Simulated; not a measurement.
# K4Sb4Ni2, PBE: a self-consistent calculation at fixed positions

Program: an electronic-structure code (development build), plane waves with its own PAW datasets. The cell is disordered. It was generated, and needn't be a real material.

## Input

Lengths are in Å, energies in eV and positions fractional. Keys for the starting density, mixing and convergence are left out.

```yaml
crystal:
  lattice:
    - [6.38112, -0.83013, 0.859663]
    - [1.682431, 7.124578, -0.52974]
    - [-0.013087, 0.936813, 6.886431]
  atoms:
    - { symbol: K, position: [0.347704, 0.805918, 0.102306] }
    - { symbol: K, position: [0.766567, 0.578316, 0.368914] }
    - { symbol: K, position: [0.028662, 0.453392, 0.895051] }
    - { symbol: K, position: [0.51025, 0.26987, 0.101844] }
    - { symbol: Sb, position: [0.025446, 0.896703, 0.776174] }
    - { symbol: Sb, position: [0.531223, 0.259579, 0.631888] }
    - { symbol: Sb, position: [0.608189, 0.876948, 0.683018] }
    - { symbol: Sb, position: [0.249191, 0.50946, 0.451309] }
    - { symbol: Ni, position: [0.007328, 0.211046, 0.531231] }
    - { symbol: Ni, position: [0.858913, 0.996883, 0.285088] }
kpoints:
  mp_grid: { grid: [3, 3, 3], shift: [0.5, 0.0, 0.0] }
magnetization:
  spin_polarized: false
scf:
  occupations: { method: fermi_dirac }
  lower_state_search: "off"
hamiltonian:
  pseudopotentials: { kind: paw }
  xc: pbe
basis:
  ecutwfc: 420
```

## Result

- Free energy: -43765.8584 eV per cell, -4376.5858 eV per atom (its zero depends on the PAW datasets)
- Energy extrapolated to zero smearing: -43765.6924 eV per cell
- Valence electrons: 132
- k-points at the start of the run: 14
- Spin: not polarised

Electrons near each atom are the smooth valence density's integral over a sphere (radii in Å: K 1.40, Sb 1.40, Ni 1.38). The spheres may overlap, only waves up to 11 Å⁻¹ are summed, and the values aren't ionic charges.

| Atom | Electrons |
|---|---|
| K 1 | 7.88 |
| K 2 | 7.93 |
| K 3 | 7.87 |
| K 4 | 7.88 |
| Sb 5 | 13.00 |
| Sb 6 | 13.09 |
| Sb 7 | 13.08 |
| Sb 8 | 13.14 |
| Ni 9 | 17.16 |
| Ni 10 | 17.04 |

Long-wave Fourier components of the smooth valence density, as its integral over the cell times exp(-iG·r), in electrons:

| h k l | d, Å | Re | Im |
|---|---|---|---|
| 0 1 0 | 7.300 | 14.7 | -10.3 |
| 0 0 1 | 6.898 | -32.3 | 7.71 |
| 1 0 0 | 6.427 | 13.8 | 8.28 |
| 0 1 1 | 5.141 | 4.10 | 21.6 |
| 1 1 0 | 5.043 | 10.1 | 20.0 |
| 1 0 1 | 4.976 | -3.48 | -7.57 |
| 0 1 -1 | 4.895 | 2.04 | 11.4 |
| 1 -1 0 | 4.631 | 9.68 | 22.6 |
| 1 0 -1 | 4.469 | -12.7 | -2.78 |
| 1 1 1 | 4.322 | 3.18 | -12.0 |
| 1 -1 1 | 3.930 | -4.32 | -28.2 |
| 1 1 -1 | 3.860 | -3.68 | 10.9 |
| 1 -1 -1 | 3.765 | -22.0 | -17.4 |
| 0 2 0 | 3.650 | 2.54 | 17.5 |

This state isn't known to be the ground state.
